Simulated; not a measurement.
# CH4, PBEsol: a self-consistent calculation at fixed positions

Program: an electronic-structure code (development build), plane waves with its own PAW datasets. The system is an isolated atom, molecule or cluster in a periodic box.

## Input

Lengths are in Å, energies in eV and positions fractional. Keys for the starting density, mixing and convergence are left out.

```yaml
crystal:
  lattice:
    - [11.456054, 0.0, 0.0]
    - [0.0, 11.279435, 0.0]
    - [0.0, 0.0, 11.327969]
  atoms:
    - { symbol: C, position: [0.491567952, 0.499249862, 0.525751444] }
    - { symbol: H, position: [0.481389456, 0.568109285, 0.569959712] }
    - { symbol: H, position: [0.574767793, 0.480065428, 0.52159149] }
    - { symbol: H, position: [0.462549564, 0.521063701, 0.430040288] }
    - { symbol: H, position: [0.425232207, 0.431890715, 0.550592159] }
kpoints:
  mp_grid: { grid: [1, 1, 1], shift: [0.0, 0.0, 0.0] }
magnetization:
  spin_polarized: false
scf:
  occupations: { method: fermi_dirac, width: 0.0404 }
  lower_state_search: "off"
hamiltonian:
  pseudopotentials: { kind: paw }
  xc: pbesol
basis:
  ecutwfc: 420
```

## Result

- Free energy: -309.3447 eV per cell, -61.8689 eV per atom (its zero depends on the PAW datasets)
- Energy extrapolated to zero smearing: -309.3447 eV per cell
- Valence electrons: 8
- k-points at the start of the run: 1
- Spin: not polarised

Electrons near each atom are the smooth valence density's integral over a sphere (radii in Å: C 1.06, H 0.66). The spheres may overlap, only waves up to 11 Å⁻¹ are summed, and the values aren't ionic charges.

| Atom | Electrons |
|---|---|
| C 1 | 4.81 |
| H 2 | 1.10 |
| H 3 | 1.02 |
| H 4 | 0.79 |
| H 5 | 0.83 |

Long-wave Fourier components of the smooth valence density, as its integral over the cell times exp(-iG·r), in electrons:

| h k l | d, Å | Re | Im |
|---|---|---|---|
| 1 0 0 | 11.456 | -7.50 | -0.54 |
| 0 0 1 | 11.328 | -7.44 | 1.05 |
| 0 1 0 | 11.279 | -7.54 | -0.02 |
| 1 0 1 | 8.055 | 7.05 | -0.51 |
| 1 0 -1 | 8.055 | 6.93 | 1.46 |
| 1 1 0 | 8.037 | 7.04 | 0.46 |
| 1 -1 0 | 8.037 | 7.12 | 0.51 |
| 0 1 1 | 7.993 | 7.06 | -0.93 |
| 0 1 -1 | 7.993 | 6.99 | 1.00 |
| 1 1 1 | 6.555 | -6.63 | 0.45 |
| 1 1 -1 | 6.555 | -6.50 | -1.29 |
| 1 -1 1 | 6.555 | -6.66 | 0.52 |
| 1 -1 -1 | 6.555 | -6.61 | -1.36 |
| 2 0 0 | 5.728 | 6.21 | 0.96 |

This state isn't known to be the ground state.
